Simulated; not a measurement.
# Os2Si2Sm, r2SCAN: a self-consistent calculation at fixed positions

Program: an electronic-structure code (development build), plane waves with its own PAW datasets. The cell is strained, with displaced atoms. It was generated, and needn't be a real material.

## Input

Lengths are in Å, energies in eV and positions fractional. Keys for the starting density, mixing and convergence are left out.

```yaml
crystal:
  lattice:
    - [-0.046561, 4.089536, 0.003473]
    - [4.045148, -0.046561, -0.013591]
    - [2.015364, 2.01738, -4.904004]
  atoms:
    - { symbol: Os, position: [0.771733, 0.268025, 0.492152] }
    - { symbol: Os, position: [0.24987, 0.775233, 0.513356] }
    - { symbol: Si, position: [0.297765, 0.335698, 0.26282] }
    - { symbol: Si, position: [0.653865, 0.660083, 0.71055] }
    - { symbol: Sm, position: [0.017106, 0.006353, 0.985043] }
kpoints:
  mp_grid: { grid: [5, 5, 4], shift: [0.5, 0.5, 0.5] }
magnetization:
  spin_polarized: false
scf:
  occupations: { method: fermi_dirac, width: 0.1215 }
  lower_state_search: standard
hamiltonian:
  pseudopotentials: { kind: paw }
  xc: r2scan
basis:
  ecutwfc: 500
```

## Result

- Free energy: -32328.1962 eV per cell, -6465.6392 eV per atom (its zero depends on the PAW datasets)
- Energy extrapolated to zero smearing: -32328.0688 eV per cell
- Valence electrons: 56
- k-points at the start of the run: 50
- Spin: not polarised

Electrons near each atom are the smooth valence density's integral over a sphere (radii in Å: Os 1.40, Si 1.40, Sm 1.40). The spheres may overlap, only waves up to 11 Å⁻¹ are summed, and the values aren't ionic charges.

| Atom | Electrons |
|---|---|
| Os 1 | 15.55 |
| Os 2 | 15.48 |
| Si 3 | 4.72 |
| Si 4 | 4.59 |
| Sm 5 | 13.76 |

Long-wave Fourier components of the smooth valence density, as the integral over the cell of the density times exp(-iG·r), in electrons:

| h k l | d, Å | Re | Im |
|---|---|---|---|
| 0 0 1 | 4.899 | -14.3 | 1.53 |
| 1 0 0 | 3.776 | 10.5 | -1.48 |
| 1 0 1 | 3.771 | 7.56 | -0.85 |
| 0 1 1 | 3.747 | 5.74 | 0.61 |
| 0 1 0 | 3.730 | 9.07 | -0.52 |
| 1 -1 0 | 2.909 | -7.29 | -1.48 |
| 1 1 1 | 2.843 | -7.05 | 3.91 |
| 1 0 -1 | 2.554 | 6.25 | -1.24 |
| 1 0 2 | 2.550 | 7.13 | 0.98 |
| 0 1 2 | 2.549 | 10.5 | 0.82 |
| 0 1 -1 | 2.533 | 8.91 | -1.09 |
| 1 -1 -1 | 2.508 | 21.2 | 0.05 |
| 1 -1 1 | 2.495 | 21.5 | 0.90 |
| 1 1 2 | 2.463 | 21.0 | -3.07 |

This state isn't known to be the ground state. Spin polarisation was switched off, and a magnetic state may lie much lower.
